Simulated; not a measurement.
# Lu, PBE: a self-consistent calculation at fixed positions

Program: an electronic-structure code (development build), plane waves with its own PAW datasets. The system is an isolated atom, molecule or cluster in a periodic box.

## Input

Lengths are in Å, energies in eV and positions fractional. Keys for the starting density, mixing and convergence are left out.

```yaml
crystal:
  lattice:
    - [5.781526, 0.0, 0.0]
    - [0.0, 9.516652, 0.0]
    - [0.0, 0.0, 8.575954]
  atoms:
    - { symbol: Lu, position: [0.400293, 0.261795, 0.916024] }
kpoints:
  mp_grid: { grid: [1, 1, 1], shift: [0.0, 0.0, 0.0] }
magnetization:
  spin_polarized: false
scf:
  occupations: { method: fermi_dirac }
  lower_state_search: "off"
hamiltonian:
  pseudopotentials: { kind: paw }
  xc: pbe
basis:
  ecutwfc: 420
```

## Result

- Free energy: -14728.8608 eV per cell, -14728.8608 eV per atom (its zero depends on the PAW datasets)
- Energy extrapolated to zero smearing: -14728.7339 eV per cell
- Valence electrons: 25
- k-points at the start of the run: 1
- Spin: not polarised

Electrons near each atom are the smooth valence density's integral over a sphere (radii in Å: Lu 1.40). The spheres may overlap, only waves up to 11 Å⁻¹ are summed, and the values aren't ionic charges.

| Atom | Electrons |
|---|---|
| Lu 1 | 22.66 |

Long-wave Fourier components of the smooth valence density, as its integral over the cell times exp(-iG·r), in electrons:

| h k l | d, Å | Re | Im |
|---|---|---|---|
| 0 1 0 | 9.517 | -1.76 | -23.6 |
| 0 0 1 | 8.576 | 20.2 | 11.8 |
| 0 1 1 | 6.371 | 9.81 | -20.1 |
| 0 1 -1 | 6.371 | -12.7 | -18.5 |
| 1 0 0 | 5.782 | -17.6 | -12.7 |
| 1 1 0 | 4.941 | -11.0 | 17.8 |
| 1 -1 0 | 4.941 | 13.5 | -16.0 |
| 1 0 1 | 4.794 | -8.38 | -18.9 |
| 1 0 -1 | 4.794 | -20.6 | -2.04 |
| 0 2 0 | 4.758 | -20.7 | 3.09 |
| 0 0 2 | 4.288 | 9.97 | 17.6 |
| 1 1 1 | 4.281 | -17.6 | 9.42 |
| 1 1 -1 | 4.281 | -0.49 | 20.0 |
| 1 -1 1 | 4.281 | 18.8 | -6.72 |

This state isn't known to be the ground state.
